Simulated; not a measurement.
# O6Ba2Pb2, LDA with spin-orbit coupling: a self-consistent calculation at fixed positions

Program: an electronic-structure code (development build), plane waves with its own PAW datasets. The cell matches entry 1526064 of the Crystallography Open Database, at 0.988 times its volume per atom.

## Input

Lengths are in Å, energies in eV and positions fractional. Keys for the starting density, mixing and convergence are left out.

```yaml
crystal:
  lattice:
    - [0.040671, 4.223887, 4.24874]
    - [0.040671, -4.223887, 4.24874]
    - [4.220072, 0.0, -4.24874]
  atoms:
    - { symbol: O, position: [0.7235, 0.2765, 0.0] }
    - { symbol: O, position: [0.2765, 0.7235, 0.0] }
    - { symbol: Ba, position: [0.2532, 0.2532, 0.0042] }
    - { symbol: Ba, position: [0.7468, 0.7468, 0.9958] }
    - { symbol: Pb, position: [0.5, 0.0, 0.5] }
    - { symbol: Pb, position: [0.0, 0.5, 0.5] }
    - { symbol: O, position: [0.1926, 0.1926, 0.4476] }
    - { symbol: O, position: [0.8074, 0.8074, 0.5524] }
    - { symbol: O, position: [0.285, 0.715, 0.5] }
    - { symbol: O, position: [0.715, 0.285, 0.5] }
kpoints:
  mp_grid: { grid: [4, 4, 4], shift: [0.0, 0.0, 0.0] }
magnetization:
  noncollinear: true
  spin_orbit: true
scf:
  occupations: { method: fermi_dirac }
hamiltonian:
  pseudopotentials: { kind: paw_fr }
  xc: lda
total_charge: 1
basis:
  ecutwfc: 420
```

## Result

- Free energy: -38189.5998 eV per cell, -3818.9600 eV per atom (its zero depends on the PAW datasets)
- Energy extrapolated to zero smearing: -38189.4984 eV per cell
- Valence electrons: 83
- k-points at the start of the run: 24
- Spin: spinor wavefunctions, with every site's spin moment under 0.01 μB

Electrons near each atom are the smooth valence density's integral over a sphere (radii in Å: O 0.95, Ba 1.40, Pb 1.40). The spheres may overlap, only waves up to 11 Å⁻¹ are summed, and the values aren't ionic charges.

| Atom | Electrons |
|---|---|
| O 1 | 5.56 |
| O 2 | 5.56 |
| Ba 3 | 7.32 |
| Ba 4 | 7.32 |
| Pb 5 | 12.27 |
| Pb 6 | 12.27 |
| O 7 | 5.56 |
| O 8 | 5.56 |
| O 9 | 5.56 |
| O 10 | 5.56 |

Long-wave Fourier components of the smooth valence density, as its integral over the cell times exp(-iG·r), in electrons:

| h k l | d, Å | Re | Im |
|---|---|---|---|
| 0 1 0 | 4.917 | -0.60 | 0.00 |
| 1 0 0 | 4.917 | -0.60 | 0.00 |
| 0 1 -1 | 4.885 | 0.31 | 0.00 |
| 1 0 -1 | 4.885 | 0.31 | 0.00 |
| 0 0 1 | 4.261 | -18.2 | 0.00 |
| 1 1 -1 | 4.249 | 17.9 | 0.00 |
| 1 -1 0 | 4.224 | -17.1 | 0.00 |
| 1 1 0 | 3.023 | -10.6 | 0.00 |
| 1 -1 1 | 3.000 | 12.8 | 0.00 |
| 1 -1 -1 | 3.000 | 12.8 | 0.00 |
| 0 2 -1 | 2.995 | -13.7 | 0.00 |
| 2 0 -1 | 2.995 | -13.7 | 0.00 |
| 1 1 -2 | 2.994 | -12.6 | 0.00 |
| 0 1 1 | 2.573 | -4.87 | 0.00 |

This state isn't known to be the ground state.
